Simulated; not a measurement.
# TmH2, a composed functional: a self-consistent calculation at fixed positions

Program: an electronic-structure code (development build), plane waves with its own PAW datasets. The cell is strained, with displaced atoms. It was generated, and needn't be a real material.

## Input

Lengths are in Å, energies in eV and positions fractional. Keys for the starting density, mixing and convergence are left out.

```yaml
crystal:
  lattice:
    - [0.033552, 2.393948, 2.458664]
    - [2.508082, 0.007004, 2.485211]
    - [2.621264, 2.533677, -0.106178]
  atoms:
    - { symbol: Tm, position: [0.004299, 0.997605, 0.008929] }
    - { symbol: H, position: [0.254924, 0.255003, 0.238568] }
    - { symbol: H, position: [0.756697, 0.744418, 0.748324] }
kpoints:
  mp_grid: { grid: [4, 4, 4], shift: [0, 0, 0] }
magnetization:
  spin_polarized: false
scf:
  occupations: { method: methfessel_paxton, width: 0.0883 }
hamiltonian:
  pseudopotentials: { kind: paw }
  xc:
    exchange: pbe
    correlation: pbe
    exx: { coeff: 0.41, omega: 0.261 }
basis:
  ecutwfc: 420
```

## Result

The hybrid ran on the mesh above. Its free energy and density were then corrected to a 6×6×6 mesh, by adding the change that a PBE run showed between the two meshes.

- Free energy: -12942.4915 eV per cell, -4314.1638 eV per atom (its zero depends on the PAW datasets)
- Valence electrons: 25
- k-points at the start of the run: 36
- Spin: not polarised

Electrons near each atom are the smooth valence density's integral over a sphere (radii in Å: Tm 1.40, H 0.66). The spheres may overlap, only waves up to 11 Å⁻¹ are summed, and the values aren't ionic charges.

| Atom | Electrons |
|---|---|
| Tm 1 | 20.79 |
| H 2 | 0.72 |
| H 3 | 0.72 |

Long-wave Fourier components of the smooth valence density, as its integral over the cell times exp(-iG·r), in electrons:

| h k l | d, Å | Re | Im |
|---|---|---|---|
| 0 0 1 | 3.037 | 15.7 | -0.88 |
| 1 1 1 | 2.871 | 15.1 | -1.03 |
| 0 1 0 | 2.862 | 15.0 | 0.23 |
| 1 0 0 | 2.818 | 14.9 | -0.40 |
| 0 1 1 | 2.544 | 12.7 | -0.64 |
| 1 1 0 | 2.522 | 12.6 | -0.12 |
| 1 0 1 | 2.455 | 12.4 | -1.15 |
| 1 1 2 | 1.819 | 11.2 | -1.24 |
| 1 0 -1 | 1.817 | 11.2 | 0.23 |
| 0 1 -1 | 1.806 | 11.1 | 0.70 |
| 1 2 1 | 1.765 | 10.8 | -0.52 |
| 1 -1 0 | 1.718 | 10.4 | -0.44 |
| 2 1 1 | 1.715 | 10.4 | -0.94 |
| 0 1 2 | 1.574 | 8.56 | -0.84 |

A later search on this cell and these settings reached a state 193 meV per atom lower, so the state above isn't the ground state.
